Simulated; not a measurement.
# Ti2Ca2N2, a composed functional: a self-consistent calculation at fixed positions

Program: an electronic-structure code (development build), plane waves with its own PAW datasets. The cell is a known structure type with other elements put in, at an estimated volume. It was generated, and needn't be a real material.

## Input

Lengths are in Å, energies in eV and positions fractional. Keys for the starting density, mixing and convergence are left out.

```yaml
crystal:
  lattice:
    - [3.472896, 0.0, 0.0]
    - [0.0, 3.472896, 0.0]
    - [0.0, 0.0, 7.352423]
  atoms:
    - { symbol: Ti, position: [0.0, 0.5, 0.0839], spin: 1.0 }
    - { symbol: Ti, position: [0.5, 0.0, 0.9161], spin: -1.0 }
    - { symbol: Ca, position: [0.0, 0.5, 0.6503] }
    - { symbol: Ca, position: [0.5, 0.0, 0.3497] }
    - { symbol: "N", position: [0.0, 0.5, 0.33] }
    - { symbol: "N", position: [0.5, 0.0, 0.67] }
kpoints:
  mp_grid: { grid: [5, 5, 3], shift: [0, 0, 0] }
magnetization:
  spin_polarized: true
scf:
  occupations: { method: methfessel_paxton, width: 0.0856 }
hamiltonian:
  pseudopotentials: { kind: paw }
  xc:
    exchange: pbe
    correlation: pbe
    exx: { coeff: 0.436, omega: 0.104 }
total_charge: 1
basis:
  ecutwfc: 420
```

## Result

- Free energy: -9417.1042 eV per cell, -1569.5174 eV per atom (its zero depends on the PAW datasets)
- Energy extrapolated to zero smearing: -9417.1041 eV per cell
- Valence electrons: 53
- k-points at the start of the run: 12
- Spin: collinear
- Total spin moment of the cell: about 1.1 μB

Electrons near each atom are the smooth valence density's integral over a sphere (radii in Å: Ti 1.40, Ca 1.40, N 1.02). The spheres may overlap, only waves up to 11 Å⁻¹ are summed, and the values aren't ionic charges. The spin moments are the program's own, from other spheres that don't overlap.

| Atom | Electrons | Spin moment, μB |
|---|---|---|
| Ti 1 | 11.34 | 0.52 |
| Ti 2 | 11.24 | 0.04 |
| Ca 3 | 8.61 | 0.00 |
| Ca 4 | 8.60 | 0.01 |
| N 5 | 4.95 | -0.09 |
| N 6 | 4.94 | 0.00 |

Long-wave Fourier components of the smooth valence density, as its integral over the cell times exp(-iG·r), in electrons:

| h k l | d, Å | Re | Im |
|---|---|---|---|
| 0 0 1 | 7.352 | 3.72 | -0.05 |
| 0 0 2 | 3.676 | -0.22 | -0.06 |
| 0 1 0 | 3.473 | -0.06 | 0.00 |
| 1 0 0 | 3.473 | 0.06 | 0.00 |
| 0 1 1 | 3.140 | -0.03 | 4.57 |
| 0 1 -1 | 3.140 | -0.03 | -4.57 |
| 1 0 1 | 3.140 | 0.03 | -4.57 |
| 1 0 -1 | 3.140 | 0.03 | 4.57 |
| 0 1 2 | 2.525 | -0.04 | 15.1 |
| 0 1 -2 | 2.525 | -0.04 | -15.1 |
| 1 0 2 | 2.525 | 0.04 | -15.1 |
| 1 0 -2 | 2.525 | 0.04 | 15.1 |
| 1 1 0 | 2.456 | -26.9 | 0.00 |
| 1 -1 0 | 2.456 | -26.9 | 0.00 |

This state isn't known to be the ground state.
